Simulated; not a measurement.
# CaCrS2, HSE06: a self-consistent calculation at fixed positions

Program: an electronic-structure code (development build), plane waves with its own PAW datasets. The cell is a known structure type with other elements put in, at an estimated volume. It was generated, and needn't be a real material.

## Input

Lengths are in Å, energies in eV and positions fractional. Keys for the starting density, mixing and convergence are left out.

```yaml
crystal:
  lattice:
    - [1.823482, 3.158362, 0.0]
    - [-1.823482, 3.158362, 0.0]
    - [0.0, -2.105571, 6.666533]
  atoms:
    - { symbol: Ca, position: [0.5, 0.5, 0.5] }
    - { symbol: Cr, position: [0.0, 0.0, 0.0], spin: 3.0 }
    - { symbol: S, position: [0.2662, 0.2662, 0.7986] }
    - { symbol: S, position: [0.7338, 0.7338, 0.2014] }
kpoints:
  mp_grid: { grid: [4, 4, 2], shift: [0, 0, 0] }
magnetization:
  spin_polarized: true
scf:
  occupations: { method: fermi_dirac }
hamiltonian:
  pseudopotentials: { kind: paw }
  xc: hse06
basis:
  ecutwfc: 420
```

## Result

The hybrid ran on the mesh above. Its free energy and density were then corrected to a 6×6×3 mesh, by adding the change that a PBE run showed between the two meshes.

- Free energy: -7005.0214 eV per cell, -1751.2554 eV per atom (its zero depends on the PAW datasets)
- Valence electrons: 36
- k-points at the start of the run: 14
- Spin: collinear
- Total spin moment of the cell: about 4.0 μB

Electrons near each atom are the smooth valence density's integral over a sphere (radii in Å: Ca 1.40, Cr 1.40, S 1.32). The spheres may overlap, only waves up to 11 Å⁻¹ are summed, and the values aren't ionic charges. The spin moments are the program's own, from other spheres that don't overlap.

| Atom | Electrons | Spin moment, μB |
|---|---|---|
| Ca 1 | 8.42 | 0.02 |
| Cr 2 | 13.15 | 3.42 |
| S 3 | 5.49 | 0.00 |
| S 4 | 5.49 | 0.00 |

Long-wave Fourier components of the smooth valence density, as its integral over the cell times exp(-iG·r), in electrons:

| h k l | d, Å | Re | Im |
|---|---|---|---|
| 0 0 1 | 6.667 | 7.29 | 0.00 |
| 0 0 2 | 3.333 | 10.7 | 0.00 |
| 0 1 0 | 3.120 | 3.24 | 0.00 |
| 1 0 0 | 3.120 | 3.24 | 0.00 |
| 1 1 -1 | 3.120 | 3.27 | 0.00 |
| 0 1 -1 | 3.012 | 9.72 | 0.00 |
| 1 0 -1 | 3.012 | 9.72 | 0.00 |
| 1 1 0 | 3.012 | 9.72 | 0.00 |
| 0 1 1 | 2.670 | 17.6 | 0.00 |
| 1 0 1 | 2.670 | 17.6 | 0.00 |
| 1 1 -2 | 2.670 | 17.7 | 0.00 |
| 0 1 -2 | 2.479 | 1.85 | 0.00 |
| 1 0 -2 | 2.479 | 1.85 | 0.00 |
| 1 1 1 | 2.479 | 1.83 | 0.00 |

This state isn't known to be the ground state. A hybrid can settle in a wrong state on a partly filled d or f shell, so these values are doubtful.
